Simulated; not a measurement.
# Ga2Pt2Mn2, a composed functional: a self-consistent calculation at fixed positions

Program: an electronic-structure code (development build), plane waves with its own PAW datasets. The cell matches entry 1523336 of the Crystallography Open Database, at 0.993 times its volume per atom.

## Input

Lengths are in Å, energies in eV and positions fractional. Keys for the starting density, mixing and convergence are left out.

```yaml
crystal:
  lattice:
    - [4.317882, 0.0, 0.0]
    - [-2.158941, 3.739398, 0.0]
    - [0.0, 0.0, 5.562965]
  atoms:
    - { symbol: Ga, position: [0.3333, 0.6667, 0.75] }
    - { symbol: Ga, position: [0.6666, 0.3333, 0.25] }
    - { symbol: Pt, position: [0.3333, 0.6667, 0.25] }
    - { symbol: Pt, position: [0.6666, 0.3333, 0.75] }
    - { symbol: Mn, position: [0.0, 0.0, 0.0] }
    - { symbol: Mn, position: [0.0, 0.0, 0.5] }
kpoints:
  mp_grid: { grid: [5, 5, 3], shift: [0.0, 0.0, 0.0] }
magnetization:
  spin_polarized: false
scf:
  occupations: { method: fermi_dirac }
  lower_state_search: "off"
hamiltonian:
  pseudopotentials: { kind: paw }
  xc:
    exchange: { pbe: { weight: 1.0, kappa: 0.515, mu: 0.2764 } }
    correlation: pbe
basis:
  ecutwfc: 420
```

## Result

- Free energy: -40599.3795 eV per cell, -6766.5632 eV per atom (its zero depends on the PAW datasets)
- Energy extrapolated to zero smearing: -40599.1615 eV per cell
- Valence electrons: 92
- k-points at the start of the run: 18
- Spin: not polarised

Electrons near each atom are the smooth valence density's integral over a sphere (radii in Å: Ga 1.40, Pt 1.40, Mn 1.40). The spheres may overlap, only waves up to 11 Å⁻¹ are summed, and the values aren't ionic charges.

| Atom | Electrons |
|---|---|
| Ga 1 | 12.38 |
| Ga 2 | 12.38 |
| Pt 3 | 17.09 |
| Pt 4 | 17.09 |
| Mn 5 | 14.28 |
| Mn 6 | 14.28 |

Long-wave Fourier components of the smooth valence density, as its integral over the cell times exp(-iG·r), in electrons:

| h k l | d, Å | Re | Im |
|---|---|---|---|
| 0 1 0 | 3.739 | 0.42 | 0.00 |
| 1 0 0 | 3.739 | 0.41 | -0.01 |
| 1 -1 0 | 3.739 | 0.41 | -0.01 |
| 0 1 1 | 3.103 | 3.37 | 0.00 |
| 0 1 -1 | 3.103 | -3.37 | 0.00 |
| 1 0 1 | 3.103 | -3.37 | 0.00 |
| 1 0 -1 | 3.103 | 3.37 | 0.00 |
| 1 -1 1 | 3.103 | 3.37 | 0.00 |
| 1 -1 -1 | 3.103 | -3.37 | 0.00 |
| 0 0 2 | 2.781 | -17.8 | 0.00 |
| 0 1 2 | 2.232 | 31.7 | 0.00 |
| 0 1 -2 | 2.232 | 31.7 | 0.00 |
| 1 0 2 | 2.232 | 31.7 | 0.00 |
| 1 0 -2 | 2.232 | 31.7 | 0.00 |

This state isn't known to be the ground state.
